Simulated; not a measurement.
# Sb2HgIn4, a composed functional: a self-consistent calculation at fixed positions

Program: an electronic-structure code (development build), plane waves with its own PAW datasets. The cell is a known structure type with other elements put in, at an estimated volume. It was generated, and needn't be a real material.

## Input

Lengths are in Å, energies in eV and positions fractional. Keys for the starting density, mixing and convergence are left out.

```yaml
crystal:
  lattice:
    - [0.0, 5.853054, 0.0]
    - [5.853054, 0.0, 0.0]
    - [2.926527, 2.926527, -5.852107]
  atoms:
    - { symbol: Sb, position: [0.75, 0.25, 0.5] }
    - { symbol: Hg, position: [0.0, 0.0, 0.0] }
    - { symbol: In, position: [0.365, 0.405, 0.73] }
    - { symbol: In, position: [0.595, 0.095, 0.27] }
    - { symbol: In, position: [0.905, 0.865, 0.73] }
    - { symbol: In, position: [0.135, 0.635, 0.27] }
    - { symbol: Sb, position: [0.5, 0.5, 0.0] }
kpoints:
  mp_grid: { grid: [4, 4, 3], shift: [0.5, 0.5, 0.0] }
magnetization:
  spin_polarized: false
scf:
  occupations: { method: fermi_dirac, width: 0.0902 }
  lower_state_search: "off"
hamiltonian:
  pseudopotentials: { kind: paw }
  xc: { exchange: { pbe: 0.58, slater: 0.42 }, correlation: pbesol }
basis:
  ecutwfc: 420
```

## Result

- Free energy: -48577.5032 eV per cell, -6939.6433 eV per atom (its zero depends on the PAW datasets)
- Energy extrapolated to zero smearing: -48577.4444 eV per cell
- Valence electrons: 102
- k-points at the start of the run: 24
- Spin: not polarised

Electrons near each atom are the smooth valence density's integral over a sphere (radii in Å: Sb 1.40, Hg 1.40, In 1.40). The spheres may overlap, only waves up to 11 Å⁻¹ are summed, and the values aren't ionic charges.

| Atom | Electrons |
|---|---|
| Sb 1 | 13.43 |
| Hg 2 | 18.83 |
| In 3 | 11.64 |
| In 4 | 11.64 |
| In 5 | 11.64 |
| In 6 | 11.64 |
| Sb 7 | 13.42 |

Long-wave Fourier components of the smooth valence density, as its integral over the cell times exp(-iG·r), in electrons:

| h k l | d, Å | Re | Im |
|---|---|---|---|
| 0 0 1 | 5.852 | 12.0 | 0.00 |
| 0 1 0 | 5.235 | 4.64 | -8.30 |
| 0 1 1 | 5.235 | 4.64 | 8.30 |
| 1 0 0 | 5.235 | 4.64 | 8.30 |
| 1 0 1 | 5.235 | 4.64 | -8.31 |
| 1 1 1 | 4.139 | 14.7 | 0.00 |
| 1 -1 0 | 4.139 | 14.8 | 0.00 |
| 1 1 0 | 3.379 | 33.2 | 32.4 |
| 1 1 2 | 3.379 | 33.2 | -32.4 |
| 1 -1 1 | 3.379 | 33.2 | 32.4 |
| 1 -1 -1 | 3.379 | 33.2 | -32.4 |
| 0 1 2 | 3.246 | 3.71 | -11.8 |
| 0 1 -1 | 3.246 | 3.72 | 11.8 |
| 1 0 2 | 3.246 | 3.72 | 11.8 |

This state isn't known to be the ground state.
